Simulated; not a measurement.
# Cd2Pd6O8, PBE: a self-consistent calculation at fixed positions

Program: an electronic-structure code (development build), plane waves with its own PAW datasets. The cell is strained, with displaced atoms. It was generated, and needn't be a real material.

## Input

Lengths are in Å, energies in eV and positions fractional. Keys for the starting density, mixing and convergence are left out.

```yaml
crystal:
  lattice:
    - [5.841351, 0.056633, -0.022965]
    - [0.056633, 5.840844, -0.025532]
    - [-0.022965, -0.025532, 5.923853]
  atoms:
    - { symbol: Cd, position: [0.003573, 0.994085, 0.018522] }
    - { symbol: Cd, position: [0.519486, 0.513711, 0.507775] }
    - { symbol: Pd, position: [0.246186, 0.002026, 0.51367] }
    - { symbol: Pd, position: [0.508914, 0.738843, 0.995138] }
    - { symbol: Pd, position: [0.77226, 0.004363, 0.499909] }
    - { symbol: Pd, position: [0.504339, 0.228867, 0.001049] }
    - { symbol: Pd, position: [0.00336, 0.490442, 0.740977] }
    - { symbol: Pd, position: [0.008634, 0.485892, 0.248003] }
    - { symbol: O, position: [0.233308, 0.259666, 0.270243] }
    - { symbol: O, position: [0.238652, 0.753392, 0.740858] }
    - { symbol: O, position: [0.740831, 0.754419, 0.265741] }
    - { symbol: O, position: [0.741105, 0.239238, 0.749539] }
    - { symbol: O, position: [0.735399, 0.735173, 0.759643] }
    - { symbol: O, position: [0.7394, 0.263242, 0.252095] }
    - { symbol: O, position: [0.249299, 0.253948, 0.760228] }
    - { symbol: O, position: [0.259337, 0.753282, 0.256567] }
kpoints:
  mp_grid: { grid: [3, 3, 3], shift: [0.0, 0.0, 0.5] }
magnetization:
  spin_polarized: false
scf:
  occupations: { method: fermi_dirac }
  lower_state_search: "off"
hamiltonian:
  pseudopotentials: { kind: paw }
  xc: pbe
basis:
  ecutwfc: 420
```

## Result

- Free energy: -62873.8344 eV per cell, -3929.6146 eV per atom (its zero depends on the PAW datasets)
- Energy extrapolated to zero smearing: -62873.7742 eV per cell
- Valence electrons: 196
- k-points at the start of the run: 14
- Spin: not polarised

Electrons near each atom are the smooth valence density's integral over a sphere (radii in Å: Cd 1.40, Pd 1.40, O 0.95). The spheres may overlap, only waves up to 11 Å⁻¹ are summed, and the values aren't ionic charges.

| Atom | Electrons |
|---|---|
| Cd 1 | 18.46 |
| Cd 2 | 18.54 |
| Pd 3 | 17.46 |
| Pd 4 | 17.44 |
| Pd 5 | 17.41 |
| Pd 6 | 17.39 |
| Pd 7 | 17.43 |
| Pd 8 | 17.58 |
| O 9 | 5.65 |
| O 10 | 5.60 |
| O 11 | 5.60 |
| O 12 | 5.60 |
| O 13 | 5.62 |
| O 14 | 5.60 |
| O 15 | 5.63 |
| O 16 | 5.56 |

Long-wave Fourier components of the smooth valence density, as its integral over the cell times exp(-iG·r), in electrons:

| h k l | d, Å | Re | Im |
|---|---|---|---|
| 0 0 1 | 5.924 | -1.96 | 0.56 |
| 1 0 0 | 5.840 | 1.87 | 1.73 |
| 0 1 0 | 5.840 | 0.42 | -0.66 |
| 0 1 -1 | 4.177 | 5.78 | 0.74 |
| 1 0 -1 | 4.175 | -0.24 | 2.37 |
| 1 1 0 | 4.170 | 4.53 | -5.19 |
| 1 0 1 | 4.143 | 1.02 | -3.38 |
| 0 1 1 | 4.141 | 4.12 | -1.55 |
| 1 -1 0 | 4.090 | 5.35 | 2.02 |
| 1 1 -1 | 3.429 | -3.66 | 4.25 |
| 1 1 1 | 3.391 | -1.77 | 2.33 |
| 1 -1 1 | 3.367 | 0.40 | -1.25 |
| 1 -1 -1 | 3.365 | -4.01 | 0.45 |
| 0 0 2 | 2.962 | 14.8 | -4.33 |

This state isn't known to be the ground state.
